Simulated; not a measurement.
# K2Sn2As2, PBE: a self-consistent calculation at fixed positions

Program: an electronic-structure code (development build), plane waves with its own PAW datasets. The cell is strained, with displaced atoms. It was generated, and needn't be a real material.

## Input

Lengths are in Å, energies in eV and positions fractional. Keys for the starting density, mixing and convergence are left out.

```yaml
crystal:
  lattice:
    - [4.162165, -0.005876, 0.006596]
    - [-2.086171, 3.582639, -0.002156]
    - [0.020607, 0.00412, 13.094752]
  atoms:
    - { symbol: K, position: [0.337006, 0.67038, 0.000542] }
    - { symbol: K, position: [0.66464, 0.325042, 0.502091] }
    - { symbol: Sn, position: [0.998159, 0.004503, 0.280641] }
    - { symbol: Sn, position: [0.98977, 0.002175, 0.784416] }
    - { symbol: As, position: [0.319153, 0.642197, 0.677481] }
    - { symbol: As, position: [0.656297, 0.323462, 0.178981] }
kpoints:
  mp_grid: { grid: [5, 5, 2], shift: [0.5, 0.0, 0.0] }
magnetization:
  spin_polarized: false
scf:
  occupations: { method: fermi_dirac }
  lower_state_search: "off"
hamiltonian:
  pseudopotentials: { kind: paw }
  xc: pbe
basis:
  ecutwfc: 420
```

## Result

- Free energy: -24838.6699 eV per cell, -4139.7783 eV per atom (its zero depends on the PAW datasets)
- Energy extrapolated to zero smearing: -24838.6690 eV per cell
- Valence electrons: 76
- k-points at the start of the run: 26
- Spin: not polarised

Electrons near each atom are the smooth valence density's integral over a sphere (radii in Å: K 1.40, Sn 1.40, As 1.40). The spheres may overlap, only waves up to 11 Å⁻¹ are summed, and the values aren't ionic charges.

| Atom | Electrons |
|---|---|
| K 1 | 7.84 |
| K 2 | 7.84 |
| Sn 3 | 12.21 |
| Sn 4 | 12.19 |
| As 5 | 14.01 |
| As 6 | 14.03 |

Long-wave Fourier components of the smooth valence density, as the integral over the cell of the density times exp(-iG·r), in electrons:

| h k l | d, Å | Re | Im |
|---|---|---|---|
| 0 0 1 | 13.095 | 0.19 | -0.04 |
| 0 0 2 | 6.547 | -24.1 | -12.0 |
| 0 0 3 | 4.365 | -0.51 | 0.94 |
| 1 -1 0 | 3.603 | 2.19 | 1.53 |
| 1 0 0 | 3.594 | 1.81 | -0.09 |
| 0 1 0 | 3.580 | 1.30 | -1.75 |
| 1 -1 1 | 3.476 | -17.6 | 1.76 |
| 1 -1 -1 | 3.471 | 18.0 | 0.83 |
| 1 0 1 | 3.468 | 16.3 | 0.03 |
| 1 0 -1 | 3.463 | -17.2 | -2.50 |
| 0 1 1 | 3.454 | -15.7 | 0.14 |
| 0 1 -1 | 3.452 | 17.7 | 3.83 |
| 0 0 4 | 3.274 | 17.5 | 7.50 |
| 1 -1 2 | 3.160 | -15.1 | 13.8 |

This state isn't known to be the ground state.
